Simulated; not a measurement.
# CsCdCl3, a composed functional: a self-consistent calculation at fixed positions

Program: an electronic-structure code (development build), plane waves with its own PAW datasets. The cell matches entry 1010123 of the Crystallography Open Database, at 0.997 times its volume per atom.

## Input

Lengths are in Å, energies in eV and positions fractional. Keys for the starting density, mixing and convergence are left out.

```yaml
crystal:
  lattice:
    - [5.195188, 0.0, 0.0]
    - [0.0, 5.195188, 0.0]
    - [0.0, 0.0, 5.195188]
  atoms:
    - { symbol: Cs, position: [0.0, 0.0, 0.0] }
    - { symbol: Cd, position: [0.5, 0.5, 0.5] }
    - { symbol: Cl, position: [0.0, 0.5, 0.5] }
    - { symbol: Cl, position: [0.5, 0.0, 0.5] }
    - { symbol: Cl, position: [0.5, 0.5, 0.0] }
kpoints:
  mp_grid: { grid: [4, 4, 4], shift: [0.0, 0.0, 0.0] }
magnetization:
  spin_polarized: false
scf:
  occupations: { method: fermi_dirac }
  lower_state_search: "off"
hamiltonian:
  pseudopotentials: { kind: paw }
  xc: { exchange: r2scan, correlation: pbesol }
basis:
  ecutwfc: 500
```

## Result

- Free energy: -17241.8312 eV per cell, -3448.3662 eV per atom (its zero depends on the PAW datasets)
- Energy extrapolated to zero smearing: -17241.8312 eV per cell
- Valence electrons: 50
- k-points at the start of the run: 10
- Spin: not polarised

Electrons near each atom are the smooth valence density's integral over a sphere (radii in Å: Cs 1.40, Cd 1.40, Cl 1.28). The spheres may overlap, only waves up to 11 Å⁻¹ are summed, and the values aren't ionic charges.

| Atom | Electrons |
|---|---|
| Cs 1 | 6.69 |
| Cd 2 | 18.57 |
| Cl 3 | 6.28 |
| Cl 4 | 6.28 |
| Cl 5 | 6.28 |

Long-wave Fourier components of the smooth valence density, as its integral over the cell times exp(-iG·r), in electrons:

| h k l | d, Å | Re | Im |
|---|---|---|---|
| 0 0 1 | 5.195 | -16.7 | 0.00 |
| 0 1 0 | 5.195 | -16.7 | 0.00 |
| 1 0 0 | 5.195 | -16.7 | 0.00 |
| 0 1 1 | 3.674 | 14.6 | 0.00 |
| 0 1 -1 | 3.674 | 14.6 | 0.00 |
| 1 0 1 | 3.674 | 14.6 | 0.00 |
| 1 0 -1 | 3.674 | 14.6 | 0.00 |
| 1 1 0 | 3.674 | 14.6 | 0.00 |
| 1 -1 0 | 3.674 | 14.6 | 0.00 |
| 1 1 1 | 2.999 | 0.18 | 0.00 |
| 1 1 -1 | 2.999 | 0.18 | 0.00 |
| 1 -1 1 | 2.999 | 0.18 | 0.00 |
| 1 -1 -1 | 2.999 | 0.18 | 0.00 |
| 0 0 2 | 2.598 | 22.5 | 0.00 |

This state isn't known to be the ground state.
